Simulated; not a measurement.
# MgZnAg2, r2SCAN: a self-consistent calculation at fixed positions

Program: an electronic-structure code (development build), plane waves with its own PAW datasets. The cell is strained, with displaced atoms. It was generated, and needn't be a real material.

## Input

Lengths are in Å, energies in eV and positions fractional. Keys for the starting density, mixing and convergence are left out.

```yaml
crystal:
  lattice:
    - [0.065815, 3.216889, 3.194352]
    - [3.245385, 0.00351, 3.256657]
    - [3.180125, 3.213936, 0.068769]
  atoms:
    - { symbol: Mg, position: [0.995945, 0.003083, 0.011361] }
    - { symbol: Zn, position: [0.497152, 0.499225, 0.507849] }
    - { symbol: Ag, position: [0.251902, 0.260626, 0.235942] }
    - { symbol: Ag, position: [0.73858, 0.762658, 0.75196] }
kpoints:
  mp_grid: { grid: [5, 5, 5], shift: [0.0, 0.0, 0.0] }
magnetization:
  spin_polarized: false
scf:
  occupations: { method: fermi_dirac, width: 0.1281 }
  lower_state_search: "off"
hamiltonian:
  pseudopotentials: { kind: paw }
  xc: r2scan
basis:
  ecutwfc: 500
```

## Result

- Free energy: -20460.4854 eV per cell, -5115.1214 eV per atom (its zero depends on the PAW datasets)
- Energy extrapolated to zero smearing: -20460.4551 eV per cell
- Valence electrons: 60
- k-points at the start of the run: 63
- Spin: not polarised

Electrons near each atom are the smooth valence density's integral over a sphere (radii in Å: Mg 1.40, Zn 1.40, Ag 1.40). The spheres may overlap, only waves up to 11 Å⁻¹ are summed, and the values aren't ionic charges.

| Atom | Electrons |
|---|---|
| Mg 1 | 9.13 |
| Zn 2 | 11.28 |
| Ag 3 | 18.20 |
| Ag 4 | 18.19 |

Long-wave Fourier components of the smooth valence density, as its integral over the cell times exp(-iG·r), in electrons:

| h k l | d, Å | Re | Im |
|---|---|---|---|
| 1 1 1 | 3.742 | -2.08 | -0.26 |
| 0 1 0 | 3.737 | -1.45 | -0.21 |
| 1 0 0 | 3.640 | -2.81 | -0.01 |
| 0 0 1 | 3.635 | -0.18 | -0.04 |
| 1 0 1 | 3.214 | -10.4 | -2.42 |
| 1 1 0 | 3.189 | -10.3 | 1.39 |
| 0 1 1 | 3.178 | -10.3 | -0.13 |
| 1 2 1 | 2.299 | 33.0 | -2.23 |
| 2 1 1 | 2.266 | 32.6 | 0.17 |
| 0 1 -1 | 2.261 | 32.4 | -1.45 |
| 1 1 2 | 2.260 | 32.4 | -0.73 |
| 1 -1 0 | 2.260 | 32.4 | 2.36 |
| 1 0 -1 | 2.206 | 31.7 | 0.90 |
| 2 2 1 | 1.947 | -0.94 | -0.29 |

This state isn't known to be the ground state.
